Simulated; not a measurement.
# Na2Ge2Ce2, PBE: a self-consistent calculation at fixed positions

Program: an electronic-structure code (development build), plane waves with its own PAW datasets. The cell is a known structure type with other elements put in, at an estimated volume. It was generated, and needn't be a real material.

## Input

Lengths are in Å, energies in eV and positions fractional. Keys for the starting density, mixing and convergence are left out.

```yaml
crystal:
  lattice:
    - [-2.371666, 3.88198, 4.039126]
    - [4.743332, 0.0, 0.0]
    - [2.371666, 3.88198, -4.039126]
  atoms:
    - { symbol: Na, position: [0.5913, 0.5913, 0.4087] }
    - { symbol: Na, position: [0.2201, 0.7201, 0.7799] }
    - { symbol: Ge, position: [0.64643, 0.32323, 0.99997] }
    - { symbol: Ge, position: [3.0e-05, 0.32323, 0.35357] }
    - { symbol: Ce, position: [0.2028, 0.0, 0.2028] }
    - { symbol: Ce, position: [0.7972, 0.0, 0.7972] }
kpoints:
  mp_grid: { grid: [3, 5, 3], shift: [0.5, 0.0, 0.5] }
magnetization:
  spin_polarized: false
scf:
  occupations: { method: gaussian, width: 0.0493 }
  lower_state_search: "off"
hamiltonian:
  pseudopotentials: { kind: paw }
  xc: pbe
basis:
  ecutwfc: 420
```

## Result

- Free energy: -24712.9810 eV per cell, -4118.8302 eV per atom (its zero depends on the PAW datasets)
- Energy extrapolated to zero smearing: -24712.9721 eV per cell
- Valence electrons: 70
- k-points at the start of the run: 16
- Spin: not polarised

Electrons near each atom are the smooth valence density's integral over a sphere (radii in Å: Na 1.40, Ge 1.40, Ce 1.40). The spheres may overlap, only waves up to 11 Å⁻¹ are summed, and the values aren't ionic charges.

| Atom | Electrons |
|---|---|
| Na 1 | 8.30 |
| Na 2 | 8.38 |
| Ge 3 | 13.08 |
| Ge 4 | 13.08 |
| Ce 5 | 9.51 |
| Ce 6 | 9.51 |

Long-wave Fourier components of the smooth valence density, as its integral over the cell times exp(-iG·r), in electrons:

| h k l | d, Å | Re | Im |
|---|---|---|---|
| 0 0 1 | 5.598 | 4.85 | -6.35 |
| 1 0 0 | 5.598 | 4.85 | 6.35 |
| 0 1 0 | 4.090 | -3.87 | -8.92 |
| 1 -1 -1 | 4.090 | -3.86 | -8.92 |
| 0 1 1 | 4.048 | -5.93 | 0.00 |
| 1 -1 0 | 4.048 | -5.93 | 0.00 |
| 1 0 -1 | 4.039 | -3.90 | 8.46 |
| 1 0 1 | 3.882 | -9.74 | 0.00 |
| 1 -1 -2 | 2.859 | 16.2 | -10.1 |
| 0 1 -1 | 2.859 | 16.2 | -10.1 |
| 1 1 0 | 2.859 | 16.2 | -10.1 |
| 2 -1 -1 | 2.859 | 16.2 | -10.1 |
| 0 1 2 | 2.816 | -8.26 | -20.0 |
| 1 1 1 | 2.816 | -8.26 | 20.0 |

This state isn't known to be the ground state.
